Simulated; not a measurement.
# Se12In8, PBE: a self-consistent calculation at fixed positions

Program: an electronic-structure code (development build), plane waves with its own PAW datasets. The cell is strained, with displaced atoms. It was generated, and needn't be a real material.

## Input

Lengths are in Å, energies in eV and positions fractional. Keys for the starting density, mixing and convergence are left out.

```yaml
crystal:
  lattice:
    - [4.260378, 6.965707, -0.059984]
    - [-3.928292, 6.773977, 0.007354]
    - [0.029197, 4.543116, 9.747609]
  atoms:
    - { symbol: Se, position: [0.079038, 0.098507, 0.201336] }
    - { symbol: Se, position: [0.110118, 0.617694, 0.202167] }
    - { symbol: Se, position: [0.583828, 0.121267, 0.236007] }
    - { symbol: Se, position: [0.559846, 0.599532, 0.206613] }
    - { symbol: Se, position: [0.361398, 0.401944, 0.778794] }
    - { symbol: Se, position: [0.391206, 0.88401, 0.816228] }
    - { symbol: Se, position: [0.902629, 0.400746, 0.793394] }
    - { symbol: Se, position: [0.92154, 0.869646, 0.810872] }
    - { symbol: In, position: [0.275562, 0.248912, 0.68979] }
    - { symbol: In, position: [0.240207, 0.80815, 0.667491] }
    - { symbol: In, position: [0.748711, 0.226801, 0.709722] }
    - { symbol: In, position: [0.749666, 0.826803, 0.679603] }
    - { symbol: In, position: [0.219355, 0.240396, 0.328954] }
    - { symbol: In, position: [0.190024, 0.74489, 0.328221] }
    - { symbol: In, position: [0.728526, 0.203861, 0.346917] }
    - { symbol: In, position: [0.712347, 0.737563, 0.32617] }
    - { symbol: Se, position: [0.982532, 0.012458, 0.012988] }
    - { symbol: Se, position: [0.977879, 0.495362, 0.976846] }
    - { symbol: Se, position: [0.480774, 0.014291, 0.008784] }
    - { symbol: Se, position: [0.577122, 0.474699, 0.988316] }
kpoints:
  mp_grid: { grid: [3, 3, 2], shift: [0.5, 0.0, 0.0] }
magnetization:
  spin_polarized: false
scf:
  occupations: { method: fermi_dirac }
  lower_state_search: "off"
hamiltonian:
  pseudopotentials: { kind: paw }
  xc: pbe
basis:
  ecutwfc: 420
```

## Result

- Free energy: -110406.5450 eV per cell, -5520.3272 eV per atom (its zero depends on the PAW datasets)
- Energy extrapolated to zero smearing: -110406.3311 eV per cell
- Valence electrons: 296
- k-points at the start of the run: 10
- Spin: not polarised

Electrons near each atom are the smooth valence density's integral over a sphere (radii in Å: Se 1.40, In 1.40). The spheres may overlap, only waves up to 11 Å⁻¹ are summed, and the values aren't ionic charges.

| Atom | Electrons |
|---|---|
| Se 1 | 15.02 |
| Se 2 | 15.10 |
| Se 3 | 15.20 |
| Se 4 | 14.89 |
| Se 5 | 15.20 |
| Se 6 | 14.99 |
| Se 7 | 14.94 |
| Se 8 | 15.23 |
| In 9 | 11.73 |
| In 10 | 11.47 |
| In 11 | 11.46 |
| In 12 | 11.46 |
| In 13 | 11.43 |
| In 14 | 11.63 |
| In 15 | 11.55 |
| In 16 | 11.36 |
| Se 17 | 14.74 |
| Se 18 | 14.79 |
| Se 19 | 14.71 |
| Se 20 | 14.73 |

Long-wave Fourier components of the smooth valence density, as its integral over the cell times exp(-iG·r), in electrons:

| h k l | d, Å | Re | Im |
|---|---|---|---|
| 0 0 1 | 9.764 | 51.6 | 2.45 |
| 1 0 0 | 7.002 | 4.41 | 0.73 |
| 0 1 0 | 6.688 | 10.8 | -3.40 |
| 1 1 1 | 6.673 | 1.91 | -22.9 |
| 1 0 1 | 6.401 | 5.05 | 9.79 |
| 0 1 1 | 6.256 | -3.52 | -2.29 |
| 1 1 0 | 6.232 | 5.14 | 4.52 |
| 1 0 -1 | 5.173 | 4.59 | 1.50 |
| 0 1 -1 | 4.991 | -5.97 | 0.82 |
| 1 1 2 | 4.990 | -1.30 | -25.6 |
| 0 0 2 | 4.882 | -85.5 | 14.8 |
| 1 0 2 | 4.500 | -6.91 | 14.3 |
| 0 1 2 | 4.484 | -0.17 | -6.43 |
| 1 1 -1 | 4.471 | 0.98 | -4.20 |

This state isn't known to be the ground state.
